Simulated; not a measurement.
# Zr4C2S2, a composed functional: a self-consistent calculation at fixed positions

Program: an electronic-structure code (development build), plane waves with its own PAW datasets. The cell is strained, with displaced atoms. It was generated, and needn't be a real material.

## Input

Lengths are in Å, energies in eV and positions fractional. Keys for the starting density, mixing and convergence are left out.

```yaml
crystal:
  lattice:
    - [1.690544, 2.885039, -0.019395]
    - [-1.760797, 2.9256, -0.06723]
    - [0.170578, -0.178344, 12.737968]
  atoms:
    - { symbol: Zr, position: [0.316383, 0.381472, 0.094514] }
    - { symbol: Zr, position: [0.708759, 0.623723, 0.604258] }
    - { symbol: Zr, position: [0.330978, 0.327185, 0.409507] }
    - { symbol: Zr, position: [0.643209, 0.736581, 0.893861] }
    - { symbol: C, position: [0.927565, 0.035751, 0.000557] }
    - { symbol: C, position: [0.933984, 0.04825, 0.498684] }
    - { symbol: S, position: [0.649315, 0.673609, 0.259158] }
    - { symbol: S, position: [0.339033, 0.353544, 0.748651] }
kpoints:
  mp_grid: { grid: [4, 4, 1], shift: [0, 0, 0] }
magnetization:
  spin_polarized: false
scf:
  occupations: { method: fermi_dirac }
hamiltonian:
  pseudopotentials: { kind: paw }
  xc:
    exchange: pbe
    correlation: pbe
    exx: { coeff: 0.305, omega: 0.189 }
basis:
  ecutwfc: 420
```

## Result

The hybrid ran on the mesh above. Its free energy and density were then corrected to a 6×6×2 mesh, by adding the change that a PBE run showed between the two meshes.

- Free energy: -19064.3155 eV per cell, -2383.0394 eV per atom (its zero depends on the PAW datasets)
- Valence electrons: 68
- k-points at the start of the run: 10
- Spin: not polarised

Electrons near each atom are the smooth valence density's integral over a sphere (radii in Å: Zr 1.40, C 1.06, S 1.32). The spheres may overlap, only waves up to 11 Å⁻¹ are summed, and the values aren't ionic charges.

| Atom | Electrons |
|---|---|
| Zr 1 | 10.11 |
| Zr 2 | 10.18 |
| Zr 3 | 10.22 |
| Zr 4 | 10.14 |
| C 5 | 3.90 |
| C 6 | 3.95 |
| S 7 | 5.46 |
| S 8 | 5.58 |

Long-wave Fourier components of the smooth valence density, as the integral over the cell of the density times exp(-iG·r), in electrons:

| h k l | d, Å | Re | Im |
|---|---|---|---|
| 0 0 1 | 12.730 | -0.63 | 1.44 |
| 0 0 2 | 6.365 | 10.2 | 0.40 |
| 0 0 3 | 4.244 | -0.04 | -1.17 |
| 0 0 4 | 3.183 | -8.41 | -0.39 |
| 0 1 0 | 2.997 | -9.82 | -0.25 |
| 0 1 -1 | 2.942 | 8.39 | 1.85 |
| 1 0 0 | 2.936 | -8.63 | 1.70 |
| 1 1 0 | 2.904 | -9.12 | 2.19 |
| 0 1 1 | 2.893 | -4.77 | 2.98 |
| 1 0 1 | 2.866 | -8.49 | -1.14 |
| 1 0 -1 | 2.856 | 6.21 | -0.78 |
| 1 1 -1 | 2.849 | -6.17 | 3.00 |
| 1 1 1 | 2.814 | 6.27 | 0.26 |
| 0 1 -2 | 2.752 | 3.92 | -7.06 |

This state isn't known to be the ground state.
